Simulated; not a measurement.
# Si2O6Na4, PBE: a self-consistent calculation at fixed positions

Program: an electronic-structure code (development build), plane waves with its own PAW datasets. The cell is a slab in vacuum. It was generated, and needn't be a real material.

## Input

Lengths are in Å, energies in eV and positions fractional. Keys for the starting density, mixing and convergence are left out.

```yaml
crystal:
  lattice:
    - [5.033355, 0.0, 0.0]
    - [0.336228, 5.98634, 0.0]
    - [0.0, 0.0, 18.38132088]
  atoms:
    - { symbol: Si, position: [0.429959, 0.105237, 0.3950494] }
    - { symbol: Si, position: [0.931522, 0.781422, 0.39518373] }
    - { symbol: O, position: [0.484863, 0.236642, 0.47022807] }
    - { symbol: O, position: [0.988613, 0.198228, 0.60602349] }
    - { symbol: O, position: [0.483507, 0.766075, 0.60683971] }
    - { symbol: O, position: [0.990791, 0.672936, 0.46971301] }
    - { symbol: Na, position: [0.996739, 0.295387, 0.48894296] }
    - { symbol: Na, position: [0.487336, 0.14069, 0.58868095] }
    - { symbol: Na, position: [0.983969, 0.819037, 0.58766881] }
    - { symbol: Na, position: [0.492723, 0.613893, 0.48802834] }
    - { symbol: O, position: [0.108781, 0.02252, 0.39316029] }
    - { symbol: O, position: [0.608348, 0.86078, 0.39410741] }
kpoints:
  mp_grid: { grid: [4, 3, 1], shift: [0.5, 0.0, 0.0] }
magnetization:
  spin_polarized: false
scf:
  occupations: { method: fermi_dirac }
hamiltonian:
  pseudopotentials: { kind: paw }
  xc: pbe
basis:
  ecutwfc: 420
efield:
  axis: 3
  dipole_correction: true
```

## Result

- Free energy: -10622.3062 eV per cell, -885.1922 eV per atom (its zero depends on the PAW datasets)
- Energy extrapolated to zero smearing: -10622.0529 eV per cell
- Valence electrons: 80
- k-points at the start of the run: 6
- Spin: not polarised

Electrons near each atom are the smooth valence density's integral over a sphere (radii in Å: Si 1.40, O 0.95, Na 1.40). The spheres may overlap, only waves up to 11 Å⁻¹ are summed, and the values aren't ionic charges.

| Atom | Electrons |
|---|---|
| Si 1 | 5.53 |
| Si 2 | 5.90 |
| O 3 | 5.76 |
| O 4 | 5.37 |
| O 5 | 5.36 |
| O 6 | 5.83 |
| Na 7 | 8.43 |
| Na 8 | 8.35 |
| Na 9 | 8.30 |
| Na 10 | 8.38 |
| O 11 | 5.82 |
| O 12 | 5.89 |

Long-wave Fourier components of the smooth valence density, as its integral over the cell times exp(-iG·r), in electrons:

| h k l | d, Å | Re | Im |
|---|---|---|---|
| 0 0 1 | 18.381 | -69.3 | 1.24 |
| 0 0 2 | 9.191 | 42.5 | -2.14 |
| 0 0 3 | 6.127 | -12.2 | 1.63 |
| 0 1 0 | 5.986 | 12.2 | 2.76 |
| 0 1 1 | 5.692 | -6.06 | -1.84 |
| 0 1 -1 | 5.692 | -9.60 | -1.32 |
| 1 0 0 | 5.025 | 0.06 | -0.49 |
| 0 1 2 | 5.016 | -5.58 | -2.11 |
| 0 1 -2 | 5.016 | -0.59 | -0.57 |
| 1 0 1 | 4.848 | -0.16 | 0.37 |
| 1 0 -1 | 4.848 | 0.00 | 0.50 |
| 0 0 4 | 4.595 | -9.53 | 1.56 |
| 1 0 2 | 4.409 | 0.25 | -0.27 |
| 1 0 -2 | 4.409 | -0.01 | -0.32 |

This state isn't known to be the ground state.
